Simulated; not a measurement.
# Y2O2Br2, a composed functional: a self-consistent calculation at fixed positions

Program: an electronic-structure code (development build), plane waves with its own PAW datasets. The cell is disordered. It was generated, and needn't be a real material.

## Input

Lengths are in Å, energies in eV and positions fractional. Keys for the starting density, mixing and convergence are left out.

```yaml
crystal:
  lattice:
    - [4.730349, -0.619009, 0.604927]
    - [-0.070071, 4.603078, 0.020824]
    - [0.417963, 0.056892, 5.273362]
  atoms:
    - { symbol: "Y", position: [0.162317, 0.251671, 0.604507] }
    - { symbol: "Y", position: [0.104878, 0.738497, 0.081836] }
    - { symbol: O, position: [0.762722, 0.592087, 0.650257] }
    - { symbol: O, position: [0.708856, 0.304245, 0.42684] }
    - { symbol: Br, position: [0.526869, 0.809223, 0.41926] }
    - { symbol: Br, position: [0.677382, 0.170469, 0.045045] }
kpoints:
  mp_grid: { grid: [4, 4, 4], shift: [0.5, 0.5, 0.5] }
magnetization:
  spin_polarized: false
scf:
  occupations: { method: fermi_dirac }
  lower_state_search: "off"
hamiltonian:
  pseudopotentials: { kind: paw }
  xc:
    exchange: { pbe: { weight: 1.0, kappa: 0.65, mu: 0.1474 } }
    correlation: pbe
basis:
  ecutwfc: 420
```

## Result

- Free energy: -14207.5006 eV per cell, -2367.9168 eV per atom (its zero depends on the PAW datasets)
- Energy extrapolated to zero smearing: -14207.4246 eV per cell
- Valence electrons: 48
- k-points at the start of the run: 32
- Spin: not polarised

Electrons near each atom are the smooth valence density's integral over a sphere (radii in Å: Y 1.40, O 0.95, Br 1.40). The spheres may overlap, only waves up to 11 Å⁻¹ are summed, and the values aren't ionic charges.

| Atom | Electrons |
|---|---|
| Y 1 | 8.83 |
| Y 2 | 8.78 |
| O 3 | 5.44 |
| O 4 | 5.50 |
| Br 5 | 6.35 |
| Br 6 | 6.26 |

Long-wave Fourier components of the smooth valence density, as its integral over the cell times exp(-iG·r), in electrons:

| h k l | d, Å | Re | Im |
|---|---|---|---|
| 0 0 1 | 5.176 | -7.01 | -0.91 |
| 1 0 0 | 4.657 | 2.28 | 4.32 |
| 0 1 0 | 4.552 | -2.86 | -1.92 |
| 1 0 1 | 3.882 | 5.35 | -0.41 |
| 1 -1 0 | 3.529 | -4.94 | -4.50 |
| 0 1 1 | 3.496 | 7.34 | 3.07 |
| 0 1 -1 | 3.345 | 0.79 | 9.84 |
| 1 0 -1 | 3.154 | 3.34 | -5.78 |
| 1 -1 1 | 3.096 | -7.11 | 5.40 |
| 1 1 0 | 3.037 | 0.25 | -2.40 |
| 1 1 1 | 2.829 | 11.4 | 3.88 |
| 1 -1 -1 | 2.763 | -5.57 | -10.8 |
| 0 0 2 | 2.588 | 7.27 | -7.77 |
| 1 0 2 | 2.490 | -4.37 | -6.74 |

This state isn't known to be the ground state.
